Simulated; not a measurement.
# NiFe3S4, r2SCAN +U: a self-consistent calculation at fixed positions

Program: an electronic-structure code (development build), plane waves with its own PAW datasets. The cell is a known structure type with other elements put in, at an estimated volume. It was generated, and needn't be a real material.

## Input

Lengths are in Å, energies in eV and positions fractional. Keys for the starting density, mixing and convergence are left out.

```yaml
crystal:
  lattice:
    - [5.3604006, 0.0, 0.0]
    - [0.0, 5.3604006, 0.0]
    - [0.0, 0.0, 5.3604006]
  atoms:
    - { symbol: Ni, position: [0.0, 0.0, 0.0], spin: 2.0 }
    - { symbol: Fe, position: [0.5, 0.0, 0.0], spin: 4.0 }
    - { symbol: Fe, position: [0.0, 0.5, 0.0], spin: 4.0 }
    - { symbol: Fe, position: [0.0, 0.0, 0.5], spin: 4.0 }
    - { symbol: S, position: [0.235, 0.235, 0.235], spin: 0.0 }
    - { symbol: S, position: [0.235, 0.765, 0.765], spin: 0.0 }
    - { symbol: S, position: [0.765, 0.765, 0.235], spin: 0.0 }
    - { symbol: S, position: [0.765, 0.235, 0.765], spin: 0.0 }
kpoints:
  mp_grid: { grid: [4, 4, 4], shift: [0.5, 0.5, 0.5] }
magnetization:
  spin_polarized: true
scf:
  occupations: { method: fermi_dirac }
hamiltonian:
  pseudopotentials: { kind: paw }
  xc: r2scan
  hubbard:
    projectors: all-electron-ortho-atomic
    sites:
      - { species: Fe, l: d, u_eff: 5.18 }
      - { species: Ni, l: d, u_eff: 5.65 }
basis:
  ecutwfc: 500
```

## Result

- Free energy: -22922.3460 eV per cell, -2865.2933 eV per atom (its zero depends on the PAW datasets)
- Energy extrapolated to zero smearing: -22922.3457 eV per cell
- Valence electrons: 90
- k-points at the start of the run: 32 (the crystal's symmetry wasn't imposed)
- Spin: collinear
- Total spin moment of the cell: about 2.0 μB

Electrons near each atom are the smooth valence density's integral over a sphere (radii in Å: Ni 1.38, Fe 1.40, S 1.32). The spheres may overlap, only waves up to 11 Å⁻¹ are summed, and the values aren't ionic charges. The spin moments are the program's own, from other spheres that don't overlap.

| Atom | Electrons | Spin moment, μB |
|---|---|---|
| Ni 1 | 18.32 | -1.32 |
| Fe 2 | 15.65 | 3.37 |
| Fe 3 | 15.65 | 3.37 |
| Fe 4 | 15.63 | -3.46 |
| S 5 | 5.70 | -0.03 |
| S 6 | 5.69 | -0.04 |
| S 7 | 5.70 | -0.03 |
| S 8 | 5.70 | -0.03 |

Long-wave Fourier components of the smooth valence density, as its integral over the cell times exp(-iG·r), in electrons:

| h k l | d, Å | Re | Im |
|---|---|---|---|
| 0 0 1 | 5.360 | 32.0 | -0.02 |
| 0 1 0 | 5.360 | 31.9 | 0.00 |
| 1 0 0 | 5.360 | 31.9 | 0.00 |
| 0 1 1 | 3.790 | 2.40 | -0.02 |
| 0 1 -1 | 3.790 | 2.39 | 0.03 |
| 1 0 1 | 3.790 | 2.39 | -0.03 |
| 1 0 -1 | 3.790 | 2.40 | 0.02 |
| 1 1 0 | 3.790 | 2.41 | 0.00 |
| 1 -1 0 | 3.790 | 2.31 | -0.02 |
| 1 1 1 | 3.095 | -20.8 | 11.2 |
| 1 1 -1 | 3.095 | -20.8 | -11.2 |
| 1 -1 1 | 3.095 | -20.7 | -11.1 |
| 1 -1 -1 | 3.095 | -20.7 | 11.2 |
| 0 0 2 | 2.680 | 36.1 | -0.05 |

This state isn't known to be the ground state.
